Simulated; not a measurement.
# La12Ge12Br8, a composed functional: a self-consistent calculation at fixed positions

Program: an electronic-structure code (development build), plane waves with its own PAW datasets. The cell is a slab in vacuum. It was generated, and needn't be a real material.

## Input

Lengths are in Å, energies in eV and positions fractional. Keys for the starting density, mixing and convergence are left out.

```yaml
crystal:
  lattice:
    - [13.650542, 0.0, 0.0]
    - [-0.711116, -4.335054, 0.0]
    - [0.0, 0.0, 31.02664557]
  atoms:
    - { symbol: La, position: [0.372134, 0.510639, 0.3852389] }
    - { symbol: La, position: [0.786916, 0.18744, 0.63890966] }
    - { symbol: La, position: [0.901682, 0.260145, 0.28105627] }
    - { symbol: La, position: [0.31617, 0.909975, 0.5314965] }
    - { symbol: Ge, position: [0.387173, 0.991713, 0.30773404] }
    - { symbol: Ge, position: [0.790647, 0.729977, 0.55308877] }
    - { symbol: Ge, position: [0.912444, 0.792355, 0.36180016] }
    - { symbol: Ge, position: [0.298417, 0.446182, 0.60875084] }
    - { symbol: La, position: [0.212853, 0.39784, 0.27921367] }
    - { symbol: La, position: [0.603104, 0.17061, 0.52187064] }
    - { symbol: La, position: [0.075001, 0.394372, 0.38985427] }
    - { symbol: La, position: [0.489841, 0.064441, 0.63960015] }
    - { symbol: La, position: [0.752504, 0.144155, 0.40345141] }
    - { symbol: La, position: [0.177611, 0.928685, 0.64081256] }
    - { symbol: La, position: [0.541411, 0.595777, 0.27395807] }
    - { symbol: La, position: [0.943956, 0.398443, 0.51395128] }
    - { symbol: Ge, position: [0.763401, 0.736338, 0.4655985] }
    - { symbol: Ge, position: [0.17402, 0.406085, 0.72604193] }
    - { symbol: Ge, position: [0.91769, 0.772431, 0.4442668] }
    - { symbol: Ge, position: [0.329377, 0.48832, 0.69125459] }
    - { symbol: Br, position: [0.462221, 0.069712, 0.45062193] }
    - { symbol: Br, position: [0.877633, 0.771097, 0.69675221] }
    - { symbol: Br, position: [0.229445, 0.478266, 0.46404664] }
    - { symbol: Br, position: [0.643011, 0.154572, 0.71187647] }
    - { symbol: Ge, position: [0.234503, 0.949341, 0.34857726] }
    - { symbol: Ge, position: [0.630497, 0.703003, 0.5988613] }
    - { symbol: Ge, position: [0.081994, 0.873257, 0.31759341] }
    - { symbol: Ge, position: [0.457379, 0.534888, 0.5605125] }
    - { symbol: Br, position: [0.614875, 0.68168, 0.37533931] }
    - { symbol: Br, position: [0.991311, 0.361468, 0.62193276] }
    - { symbol: Br, position: [0.690343, 0.173237, 0.29446629] }
    - { symbol: Br, position: [0.097603, 0.848916, 0.54425315] }
kpoints:
  mp_grid: { grid: [2, 4, 1], shift: [0.0, 0.5, 0.0] }
magnetization:
  spin_polarized: false
scf:
  occupations: { method: gaussian, width: 0.0148 }
  lower_state_search: "off"
hamiltonian:
  pseudopotentials: { kind: paw }
  xc: { exchange: r2scan, correlation: pbe }
efield:
  axis: 3
  dipole_correction: true
basis:
  ecutwfc: 500
```

## Result

- Free energy: -149168.3429 eV per cell, -4661.5107 eV per atom (its zero depends on the PAW datasets)
- Energy extrapolated to zero smearing: -149168.3394 eV per cell
- Valence electrons: 356
- k-points at the start of the run: 4
- Spin: not polarised

Electrons near each atom are the smooth valence density's integral over a sphere (radii in Å: La 1.40, Ge 1.40, Br 1.40). The spheres may overlap, only waves up to 11 Å⁻¹ are summed, and the values aren't ionic charges.

| Atom | Electrons |
|---|---|
| La 1 | 8.16 |
| La 2 | 8.10 |
| La 3 | 8.12 |
| La 4 | 8.20 |
| Ge 5 | 12.98 |
| Ge 6 | 12.91 |
| Ge 7 | 12.97 |
| Ge 8 | 13.11 |
| La 9 | 8.22 |
| La 10 | 8.15 |
| La 11 | 8.18 |
| La 12 | 8.10 |
| La 13 | 8.31 |
| La 14 | 8.17 |
| La 15 | 8.12 |
| La 16 | 8.19 |
| Ge 17 | 13.27 |
| Ge 18 | 12.65 |
| Ge 19 | 13.28 |
| Ge 20 | 12.91 |
| Br 21 | 6.19 |
| Br 22 | 6.11 |
| Br 23 | 6.20 |
| Br 24 | 6.12 |
| Ge 25 | 13.32 |
| Ge 26 | 13.06 |
| Ge 27 | 13.19 |
| Ge 28 | 13.12 |
| Br 29 | 6.24 |
| Br 30 | 6.19 |
| Br 31 | 6.22 |
| Br 32 | 6.24 |

Long-wave Fourier components of the smooth valence density, as the integral over the cell of the density times exp(-iG·r), in electrons:

| h k l | d, Å | Re | Im |
|---|---|---|---|
| 0 0 1 | 31.027 | -230 | -19.9 |
| 0 0 2 | 15.513 | 3.83 | 4.42 |
| 1 0 0 | 13.470 | 0.77 | -13.1 |
| 1 0 1 | 12.356 | 3.97 | -25.8 |
| 1 0 -1 | 12.356 | -2.78 | 11.2 |
| 0 0 3 | 10.342 | 84.3 | 27.1 |
| 1 0 2 | 10.171 | -4.16 | 73.8 |
| 1 0 -2 | 10.171 | -1.90 | 7.20 |
| 1 0 3 | 8.203 | 6.08 | -74.5 |
| 1 0 -3 | 8.203 | 0.30 | -8.58 |
| 0 0 4 | 7.757 | -21.2 | -35.1 |
| 2 0 0 | 6.735 | -30.2 | 22.2 |
| 1 0 4 | 6.722 | -13.7 | 24.4 |
| 1 0 -4 | 6.722 | 15.3 | -5.99 |

This state isn't known to be the ground state.
